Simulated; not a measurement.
# PtOI, r2SCAN: a self-consistent calculation at fixed positions

Program: an electronic-structure code (development build), plane waves with its own PAW datasets. The system is an isolated atom, molecule or cluster in a periodic box.

## Input

Lengths are in Å, energies in eV and positions fractional. Keys for the starting density, mixing and convergence are left out.

```yaml
crystal:
  lattice:
    - [13.117107, 0.0, 0.0]
    - [0.0, 13.117107, 0.0]
    - [0.0, 0.0, 13.117107]
  atoms:
    - { symbol: Pt, position: [0.5, 0.5, 0.5] }
    - { symbol: O, position: [0.606517383, 0.5, 0.57389436] }
    - { symbol: I, position: [0.331587735, 0.5, 0.616832728] }
kpoints:
  mp_grid: { grid: [1, 1, 1], shift: [0.0, 0.0, 0.0] }
magnetization:
  spin_polarized: true
scf:
  occupations: { method: methfessel_paxton, width: 0.0301 }
hamiltonian:
  pseudopotentials: { kind: paw }
  xc: r2scan
basis:
  ecutwfc: 500
```

## Result

- Free energy: -20627.9100 eV per cell, -6875.9700 eV per atom (its zero depends on the PAW datasets)
- Energy extrapolated to zero smearing: -20627.9100 eV per cell
- Valence electrons: 41
- k-points at the start of the run: 1
- Spin: collinear
- Total spin moment of the cell: about -1.0 μB

Electrons near each atom are the smooth valence density's integral over a sphere (radii in Å: Pt 1.40, O 0.95, I 1.40). The spheres may overlap, only waves up to 11 Å⁻¹ are summed, and the values aren't ionic charges. The spin moments are the program's own, from other spheres that don't overlap.

| Atom | Electrons | Spin moment, μB |
|---|---|---|
| Pt 1 | 17.22 | -0.28 |
| O 2 | 5.61 | -0.58 |
| I 3 | 15.00 | 0.07 |

Long-wave Fourier components of the smooth valence density, as its integral over the cell times exp(-iG·r), in electrons:

| h k l | d, Å | Re | Im |
|---|---|---|---|
| 0 0 1 | 13.117 | -34.9 | 13.8 |
| 0 1 0 | 13.117 | -39.8 | 0.00 |
| 1 0 0 | 13.117 | -30.1 | -10.6 |
| 0 1 1 | 9.275 | 33.9 | -13.4 |
| 0 1 -1 | 9.275 | 33.9 | 13.4 |
| 1 0 1 | 9.275 | 34.4 | -0.32 |
| 1 0 -1 | 9.275 | 19.1 | 14.5 |
| 1 1 0 | 9.275 | 29.2 | 10.2 |
| 1 -1 0 | 9.275 | 29.2 | 10.2 |
| 1 1 1 | 7.573 | -33.4 | 0.39 |
| 1 1 -1 | 7.573 | -18.6 | -14.0 |
| 1 -1 1 | 7.573 | -33.4 | 0.39 |
| 1 -1 -1 | 7.573 | -18.6 | -14.0 |
| 0 0 2 | 6.559 | 20.8 | -19.5 |

This state isn't known to be the ground state.
